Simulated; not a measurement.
# Ge2ZnOs2, r2SCAN: a self-consistent calculation at fixed positions

Program: an electronic-structure code (development build), plane waves with its own PAW datasets. The cell is a known structure type with other elements put in, then strained and with its atoms displaced. It was generated, and needn't be a real material.

## Input

Lengths are in Å, energies in eV and positions fractional. Keys for the starting density, mixing and convergence are left out.

```yaml
crystal:
  lattice:
    - [0.018083, 4.077623, 0.044841]
    - [4.08551, 0.018083, -0.009872]
    - [2.063314, 1.995539, -4.737374]
  atoms:
    - { symbol: Ge, position: [0.374588, 0.351669, 0.230769] }
    - { symbol: Ge, position: [0.627555, 0.642112, 0.729864] }
    - { symbol: Zn, position: [0.037214, 0.007434, 0.014317] }
    - { symbol: Os, position: [0.745408, 0.285785, 0.488145] }
    - { symbol: Os, position: [0.273279, 0.714128, 0.511232] }
kpoints:
  mp_grid: { grid: [5, 5, 4], shift: [0.0, 0.5, 0.5] }
magnetization:
  spin_polarized: false
scf:
  occupations: { method: fermi_dirac, width: 0.1025 }
  lower_state_search: "off"
hamiltonian:
  pseudopotentials: { kind: paw }
  xc: r2scan
basis:
  ecutwfc: 500
```

## Result

- Free energy: -34723.7043 eV per cell, -6944.7409 eV per atom (its zero depends on the PAW datasets)
- Energy extrapolated to zero smearing: -34723.6694 eV per cell
- Valence electrons: 72
- k-points at the start of the run: 50
- Spin: not polarised

Electrons near each atom are the smooth valence density's integral over a sphere (radii in Å: Ge 1.40, Zn 1.40, Os 1.40). The spheres may overlap, only waves up to 11 Å⁻¹ are summed, and the values aren't ionic charges.

| Atom | Electrons |
|---|---|
| Ge 1 | 13.73 |
| Ge 2 | 14.21 |
| Zn 3 | 10.91 |
| Os 4 | 15.27 |
| Os 5 | 15.35 |

Long-wave Fourier components of the smooth valence density, as its integral over the cell times exp(-iG·r), in electrons:

| h k l | d, Å | Re | Im |
|---|---|---|---|
| 0 0 1 | 4.754 | -15.2 | -0.96 |
| 1 0 0 | 3.777 | -8.08 | -1.94 |
| 0 1 1 | 3.760 | -4.33 | -3.72 |
| 0 1 0 | 3.747 | -8.92 | -0.68 |
| 1 0 1 | 3.717 | -2.90 | -4.95 |
| 1 1 1 | 2.899 | 8.72 | 0.60 |
| 1 -1 0 | 2.873 | 10.2 | -1.03 |
| 1 0 -1 | 2.529 | 20.1 | -2.71 |
| 0 1 2 | 2.510 | 16.5 | 1.12 |
| 0 1 -1 | 2.498 | 25.5 | -1.10 |
| 1 1 0 | 2.488 | 19.4 | -3.01 |
| 1 -1 -1 | 2.480 | 23.5 | -1.90 |
| 1 0 2 | 2.476 | 15.2 | 0.06 |
| 1 1 2 | 2.462 | 23.1 | -3.55 |

This state isn't known to be the ground state.
